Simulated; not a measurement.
# ReO6SrZn, PBE: a self-consistent calculation at fixed positions

Program: an electronic-structure code (development build), plane waves with its own PAW datasets. The cell is a crystal's, with a point defect. It was generated, and needn't be a real material.

## Input

Lengths are in Å, energies in eV and positions fractional. Keys for the starting density, mixing and convergence are left out.

```yaml
crystal:
  lattice:
    - [0.071368, 5.49698, 0.127093]
    - [5.818524, 0.071368, 0.03752]
    - [2.918024, 2.692983, -3.790882]
  atoms:
    - { symbol: Re, position: [0.504602, 0.506818, 0.990234] }
    - { symbol: O, position: [0.251714, 0.264396, 0.476747] }
    - { symbol: O, position: [0.738551, 0.742988, 0.525109] }
    - { symbol: O, position: [0.212334, 0.296641, 0.007476] }
    - { symbol: O, position: [0.297662, 0.787866, 0.995962] }
    - { symbol: O, position: [0.774564, 0.705815, 0.00401] }
    - { symbol: O, position: [0.717822, 0.228331, 0.979914] }
    - { symbol: Sr, position: [0.252399, 0.744487, 0.505335] }
    - { symbol: Zn, position: [0.99495, 0.991795, 0.999053] }
kpoints:
  mp_grid: { grid: [4, 4, 5], shift: [0.5, 0.5, 0.5] }
magnetization:
  spin_polarized: false
scf:
  occupations: { method: fermi_dirac }
  lower_state_search: "off"
hamiltonian:
  pseudopotentials: { kind: paw }
  xc: pbe
basis:
  ecutwfc: 420
```

## Result

- Free energy: -21135.4994 eV per cell, -2348.3888 eV per atom (its zero depends on the PAW datasets)
- Energy extrapolated to zero smearing: -21135.3879 eV per cell
- Valence electrons: 73
- k-points at the start of the run: 40
- Spin: not polarised

Electrons near each atom are the smooth valence density's integral over a sphere (radii in Å: Re 1.40, O 0.95, Sr 1.40, Zn 1.40). The spheres may overlap, only waves up to 11 Å⁻¹ are summed, and the values aren't ionic charges.

| Atom | Electrons |
|---|---|
| Re 1 | 14.53 |
| O 2 | 5.66 |
| O 3 | 5.75 |
| O 4 | 5.60 |
| O 5 | 5.64 |
| O 6 | 5.63 |
| O 7 | 5.60 |
| Sr 8 | 8.03 |
| Zn 9 | 11.67 |

Long-wave Fourier components of the smooth valence density, as its integral over the cell times exp(-iG·r), in electrons:

| h k l | d, Å | Re | Im |
|---|---|---|---|
| 0 1 0 | 4.678 | -3.07 | 7.67 |
| 0 1 1 | 4.622 | -2.55 | -6.10 |
| 1 0 0 | 4.580 | -2.12 | -5.85 |
| 1 0 1 | 4.384 | -2.90 | 6.38 |
| 1 1 1 | 4.043 | 22.5 | 0.65 |
| 1 -1 0 | 3.945 | 22.3 | 1.23 |
| 0 0 1 | 3.870 | 23.4 | 1.33 |
| 0 2 1 | 2.908 | 13.8 | 1.01 |
| 1 1 0 | 2.858 | 10.6 | -0.88 |
| 1 -1 -1 | 2.797 | 10.2 | 0.08 |
| 2 0 1 | 2.746 | 12.7 | 0.58 |
| 1 1 2 | 2.738 | 9.87 | 1.62 |
| 1 -1 1 | 2.729 | 10.1 | -0.82 |
| 1 2 1 | 2.487 | 8.71 | -2.57 |

This state isn't known to be the ground state.
